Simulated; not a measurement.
# Ce4Se2F4, r2SCAN: a self-consistent calculation at fixed positions

Program: an electronic-structure code (development build), plane waves with its own PAW datasets. The cell is a crystal's, with a point defect. It was generated, and needn't be a real material.

## Input

Lengths are in Å, energies in eV and positions fractional. Keys for the starting density, mixing and convergence are left out.

```yaml
crystal:
  lattice:
    - [-8.742429, 0.00355, -0.022073]
    - [0.001688, -4.157821, 0.004231]
    - [0.015967, 2.072134, 6.716261]
  atoms:
    - { symbol: Ce, position: [0.990097, 0.987676, 0.984971] }
    - { symbol: Ce, position: [0.500866, 0.016429, 0.018698] }
    - { symbol: Ce, position: [0.766636, 0.709999, 0.399753] }
    - { symbol: Ce, position: [0.206753, 0.691197, 0.409919] }
    - { symbol: Se, position: [0.367717, 0.344442, 0.737402] }
    - { symbol: Se, position: [0.994947, 0.305901, 0.632463] }
    - { symbol: F, position: [0.730743, 0.126866, 0.150085] }
    - { symbol: F, position: [0.240159, 0.077591, 0.191042] }
    - { symbol: F, position: [0.006289, 0.574788, 0.18482] }
    - { symbol: F, position: [0.490608, 0.624369, 0.210993] }
kpoints:
  mp_grid: { grid: [2, 5, 3], shift: [0.5, 0.0, 0.5] }
magnetization:
  spin_polarized: false
scf:
  occupations: { method: gaussian, width: 0.0167 }
  lower_state_search: standard
hamiltonian:
  pseudopotentials: { kind: paw }
  xc: r2scan
total_charge: 2
basis:
  ecutwfc: 500
```

## Result

- Free energy: -40588.5801 eV per cell, -4058.8580 eV per atom (its zero depends on the PAW datasets)
- Energy extrapolated to zero smearing: -40588.5781 eV per cell
- Valence electrons: 106
- k-points at the start of the run: 15
- Spin: not polarised

Electrons near each atom are the smooth valence density's integral over a sphere (radii in Å: Ce 1.40, Se 1.40, F 0.96). The spheres may overlap, only waves up to 11 Å⁻¹ are summed, and the values aren't ionic charges.

| Atom | Electrons |
|---|---|
| Ce 1 | 9.15 |
| Ce 2 | 9.18 |
| Ce 3 | 9.14 |
| Ce 4 | 9.12 |
| Se 5 | 14.93 |
| Se 6 | 14.99 |
| F 7 | 6.75 |
| F 8 | 6.72 |
| F 9 | 6.76 |
| F 10 | 6.72 |

Long-wave Fourier components of the smooth valence density, as its integral over the cell times exp(-iG·r), in electrons:

| h k l | d, Å | Re | Im |
|---|---|---|---|
| 1 0 0 | 8.742 | 8.39 | -10.5 |
| 0 0 1 | 6.718 | 2.68 | -9.28 |
| 1 0 -1 | 5.340 | -19.9 | 0.92 |
| 1 0 1 | 5.314 | -1.60 | 3.96 |
| 2 0 0 | 4.371 | 13.4 | 10.8 |
| 0 1 0 | 3.974 | -2.55 | -10.4 |
| 0 1 -1 | 3.970 | -5.79 | 4.60 |
| 2 0 -1 | 3.672 | 26.7 | -13.4 |
| 2 0 1 | 3.655 | -4.33 | 12.7 |
| 1 -1 0 | 3.621 | 4.20 | 7.76 |
| 1 1 -1 | 3.615 | 8.22 | 10.8 |
| 1 1 0 | 3.615 | -7.24 | 2.66 |
| 1 -1 1 | 3.614 | -7.43 | 5.23 |
| 0 0 2 | 3.359 | -13.3 | -20.0 |

This state isn't known to be the ground state.
